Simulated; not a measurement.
# Ni2Cl4, PBEsol +U with spin-orbit coupling: a self-consistent calculation at fixed positions

Program: an electronic-structure code (development build), plane waves with its own PAW datasets. The cell is strained, with displaced atoms. It was generated, and needn't be a real material.

## Input

Lengths are in Å, energies in eV and positions fractional. Keys for the starting density, mixing and convergence are left out.

```yaml
crystal:
  lattice:
    - [5.285661, 3.003055, -0.015932]
    - [-1.790457, 3.052539, 0.007937]
    - [-0.005179, -2.023066, 5.694911]
  atoms:
    - { symbol: Ni, position: [0.999503, 0.016678, 0.00394], spin: 2, spin_axis: [-0.53907, -0.80653, 0.24273] }
    - { symbol: Ni, position: [0.496101, 0.488757, 0.005347], spin: 2, spin_axis: [-0.53907, -0.80653, 0.24273] }
    - { symbol: Cl, position: [0.133357, 0.385751, 0.75839] }
    - { symbol: Cl, position: [0.628957, 0.88582, 0.749535] }
    - { symbol: Cl, position: [0.376262, 0.140503, 0.258772] }
    - { symbol: Cl, position: [0.883727, 0.626317, 0.251468] }
kpoints:
  mp_grid: { grid: [3, 5, 3], shift: [0.0, 0.5, 0.0] }
magnetization:
  noncollinear: true
  spin_orbit: true
scf:
  occupations: { method: fermi_dirac }
hamiltonian:
  pseudopotentials: { kind: paw_fr }
  xc: pbesol
  hubbard:
    projectors: all-electron-ortho-atomic
    sites: [{ species: Ni, l: d, u_eff: 4.23 }]
basis:
  ecutwfc: 420
```

## Result

- Free energy: -15855.1235 eV per cell, -2642.5206 eV per atom (its zero depends on the PAW datasets)
- Energy extrapolated to zero smearing: -15855.1235 eV per cell
- Valence electrons: 64
- k-points at the start of the run: 45
- Spin: spinor wavefunctions
- Total spin moment of the cell: about (-2.1, -3.2, 1.0) μB

Electrons near each atom are the smooth valence density's integral over a sphere (radii in Å: Ni 1.38, Cl 1.28). The spheres may overlap, only waves up to 11 Å⁻¹ are summed, and the values aren't ionic charges. The spin moments are the program's own, under a smooth weight round each atom that overlaps its neighbours', so an atom can show some of a neighbour's spin and they needn't add up to the total.

| Atom | Electrons | Spin moment (x, y, z), μB |
|---|---|---|
| Ni 1 | 17.12 | -0.84, -1.26, 0.38 |
| Ni 2 | 17.09 | -0.84, -1.26, 0.38 |
| Cl 3 | 6.19 | -0.09, -0.13, 0.04 |
| Cl 4 | 6.17 | -0.09, -0.13, 0.04 |
| Cl 5 | 6.18 | -0.09, -0.13, 0.04 |
| Cl 6 | 6.19 | -0.09, -0.13, 0.04 |

Eigenvalues of the Hubbard occupation matrices (spin and orbital together):

- Ni 1 3d: 0.20 0.21 0.99 0.99 0.99 1.00 1.00 1.00 1.00 1.00
- Ni 2 3d: 0.19 0.21 0.99 0.99 1.00 1.00 1.00 1.00 1.00 1.00

Long-wave Fourier components of the smooth valence density, as its integral over the cell times exp(-iG·r), in electrons:

| h k l | d, Å | Re | Im |
|---|---|---|---|
| 1 0 0 | 5.979 | 0.07 | -0.66 |
| 0 0 1 | 5.696 | 32.5 | -0.95 |
| 1 0 -1 | 4.554 | 0.47 | -0.23 |
| 1 0 1 | 3.797 | 0.24 | -0.48 |
| 0 1 0 | 3.384 | -0.30 | -2.74 |
| 0 1 -1 | 3.375 | -0.01 | -2.90 |
| 1 -1 0 | 3.031 | 26.8 | 0.84 |
| 1 1 -1 | 2.992 | 26.8 | 0.68 |
| 2 0 0 | 2.990 | 26.6 | 0.74 |
| 1 -1 1 | 2.889 | 13.1 | 0.09 |
| 2 0 -1 | 2.868 | 13.2 | 2.05 |
| 1 1 0 | 2.865 | 13.2 | 1.17 |
| 0 0 2 | 2.848 | 13.4 | -0.80 |
| 1 0 -2 | 2.772 | -0.44 | -0.39 |

This state isn't known to be the ground state.
